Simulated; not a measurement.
# Se4Na4K4, PBE: a self-consistent calculation at fixed positions

Program: an electronic-structure code (development build), plane waves with its own PAW datasets. The cell is disordered. It was generated, and needn't be a real material.

## Input

Lengths are in Å, energies in eV and positions fractional. Keys for the starting density, mixing and convergence are left out.

```yaml
crystal:
  lattice:
    - [7.39096, -1.348836, -0.873823]
    - [0.453909, 6.061777, 0.034582]
    - [0.559761, -0.452523, 7.333489]
  atoms:
    - { symbol: Se, position: [0.556461, 0.597687, 0.960925] }
    - { symbol: Se, position: [0.21838, 0.844519, 0.563802] }
    - { symbol: Se, position: [0.52556, 0.845036, 0.69939] }
    - { symbol: Se, position: [0.758758, 0.65195, 0.548094] }
    - { symbol: Na, position: [0.805288, 0.450789, 0.210537] }
    - { symbol: Na, position: [0.200722, 0.453432, 0.740961] }
    - { symbol: Na, position: [0.688946, 0.912942, 0.234314] }
    - { symbol: Na, position: [0.020674, 0.15724, 0.426821] }
    - { symbol: K, position: [0.380747, 0.115911, 0.995049] }
    - { symbol: K, position: [0.455347, 0.248616, 0.452061] }
    - { symbol: K, position: [0.783348, 0.271648, 0.787891] }
    - { symbol: K, position: [0.96711, 0.808759, 0.923396] }
kpoints:
  mp_grid: { grid: [3, 3, 3], shift: [0.0, 0.5, 0.5] }
magnetization:
  spin_polarized: false
scf:
  occupations: { method: fermi_dirac }
  lower_state_search: "off"
hamiltonian:
  pseudopotentials: { kind: paw }
  xc: pbe
basis:
  ecutwfc: 420
```

## Result

- Free energy: -33975.1055 eV per cell, -2831.2588 eV per atom (its zero depends on the PAW datasets)
- Energy extrapolated to zero smearing: -33975.0301 eV per cell
- Valence electrons: 136
- k-points at the start of the run: 14
- Spin: not polarised

Electrons near each atom are the smooth valence density's integral over a sphere (radii in Å: Se 1.40, Na 1.40, K 1.40). The spheres may overlap, only waves up to 11 Å⁻¹ are summed, and the values aren't ionic charges.

| Atom | Electrons |
|---|---|
| Se 1 | 15.10 |
| Se 2 | 15.01 |
| Se 3 | 15.14 |
| Se 4 | 15.05 |
| Na 5 | 8.38 |
| Na 6 | 8.32 |
| Na 7 | 8.34 |
| Na 8 | 8.33 |
| K 9 | 7.90 |
| K 10 | 7.91 |
| K 11 | 7.95 |
| K 12 | 7.88 |

Long-wave Fourier components of the smooth valence density, as the integral over the cell of the density times exp(-iG·r), in electrons:

| h k l | d, Å | Re | Im |
|---|---|---|---|
| 1 0 0 | 7.517 | -18.4 | 16.4 |
| 0 0 1 | 7.355 | -14.1 | 25.5 |
| 0 1 0 | 6.036 | -0.90 | 23.8 |
| 1 0 -1 | 5.352 | -22.4 | 16.4 |
| 1 0 1 | 5.167 | 0.76 | -1.99 |
| 1 -1 0 | 4.974 | 8.18 | -6.14 |
| 0 1 -1 | 4.793 | 7.12 | -2.35 |
| 0 1 1 | 4.548 | -27.4 | -8.33 |
| 1 1 0 | 4.478 | -8.86 | -26.2 |
| 1 -1 1 | 4.160 | -1.89 | -2.15 |
| 1 -1 -1 | 4.081 | 15.2 | 11.5 |
| 1 1 -1 | 3.932 | -0.65 | 5.21 |
| 2 0 0 | 3.758 | -6.80 | -8.05 |
| 1 1 1 | 3.726 | 7.76 | 8.36 |

This state isn't known to be the ground state.
